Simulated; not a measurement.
# Ti6La8, PBE: a self-consistent calculation at fixed positions

Program: an electronic-structure code (development build), plane waves with its own PAW datasets. The cell is a known structure type with other elements put in, at an estimated volume. It was generated, and needn't be a real material.

## Input

Lengths are in Å, energies in eV and positions fractional. Keys for the starting density, mixing and convergence are left out.

```yaml
crystal:
  lattice:
    - [-4.501375, 4.501375, 4.501375]
    - [4.501375, -4.501375, 4.501375]
    - [4.501375, 4.501375, -4.501375]
  atoms:
    - { symbol: Ti, position: [0.25, 0.625, 0.375] }
    - { symbol: Ti, position: [0.375, 0.25, 0.625] }
    - { symbol: Ti, position: [0.75, 0.875, 0.125] }
    - { symbol: Ti, position: [0.125, 0.75, 0.875] }
    - { symbol: Ti, position: [0.625, 0.375, 0.25] }
    - { symbol: Ti, position: [0.875, 0.125, 0.75] }
    - { symbol: La, position: [0.114, 0.114, 0.114] }
    - { symbol: La, position: [0.886, 0.5, 0.0] }
    - { symbol: La, position: [0.5, 0.0, 0.386] }
    - { symbol: La, position: [0.0, 0.886, 0.5] }
    - { symbol: La, position: [0.386, 0.5, 0.0] }
    - { symbol: La, position: [0.614, 0.614, 0.614] }
    - { symbol: La, position: [0.0, 0.386, 0.5] }
    - { symbol: La, position: [0.5, 0.0, 0.886] }
kpoints:
  mp_grid: { grid: [3, 3, 3], shift: [0.5, 0.5, 0.5] }
magnetization:
  spin_polarized: false
scf:
  occupations: { method: fermi_dirac }
  lower_state_search: "off"
hamiltonian:
  pseudopotentials: { kind: paw }
  xc: pbe
basis:
  ecutwfc: 420
```

## Result

- Free energy: -64989.4678 eV per cell, -4642.1048 eV per atom (its zero depends on the PAW datasets)
- Energy extrapolated to zero smearing: -64989.0144 eV per cell
- Valence electrons: 160
- k-points at the start of the run: 4
- Spin: not polarised

Electrons near each atom are the smooth valence density's integral over a sphere (radii in Å: Ti 1.40, La 1.40). The spheres may overlap, only waves up to 11 Å⁻¹ are summed, and the values aren't ionic charges.

| Atom | Electrons |
|---|---|
| Ti 1 | 10.91 |
| Ti 2 | 10.91 |
| Ti 3 | 10.91 |
| Ti 4 | 10.91 |
| Ti 5 | 10.91 |
| Ti 6 | 10.91 |
| La 7 | 8.44 |
| La 8 | 8.44 |
| La 9 | 8.44 |
| La 10 | 8.44 |
| La 11 | 8.44 |
| La 12 | 8.44 |
| La 13 | 8.44 |
| La 14 | 8.44 |

Long-wave Fourier components of the smooth valence density, as its integral over the cell times exp(-iG·r), in electrons:

| h k l | d, Å | Re | Im |
|---|---|---|---|
| 0 2 -1 | 3.675 | -7.46 | 13.1 |
| 1 1 0 | 3.675 | 7.46 | 13.1 |
| 1 1 -2 | 3.675 | -7.46 | -13.1 |
| 2 0 -1 | 3.675 | 7.46 | -13.1 |
| 0 1 1 | 3.675 | 7.46 | 13.1 |
| 0 1 -2 | 3.675 | 7.46 | 13.1 |
| 1 0 1 | 3.675 | 7.46 | 13.1 |
| 1 0 -2 | 3.675 | -7.46 | -13.1 |
| 1 -2 0 | 3.675 | 7.46 | 13.1 |
| 1 -2 1 | 3.675 | -7.46 | -13.1 |
| 2 -1 0 | 3.675 | -7.46 | 13.1 |
| 2 -1 -1 | 3.675 | -7.46 | 13.1 |
| 0 0 2 | 3.183 | 4.87 | 0.00 |
| 0 2 0 | 3.183 | 4.87 | 0.00 |

This state isn't known to be the ground state.
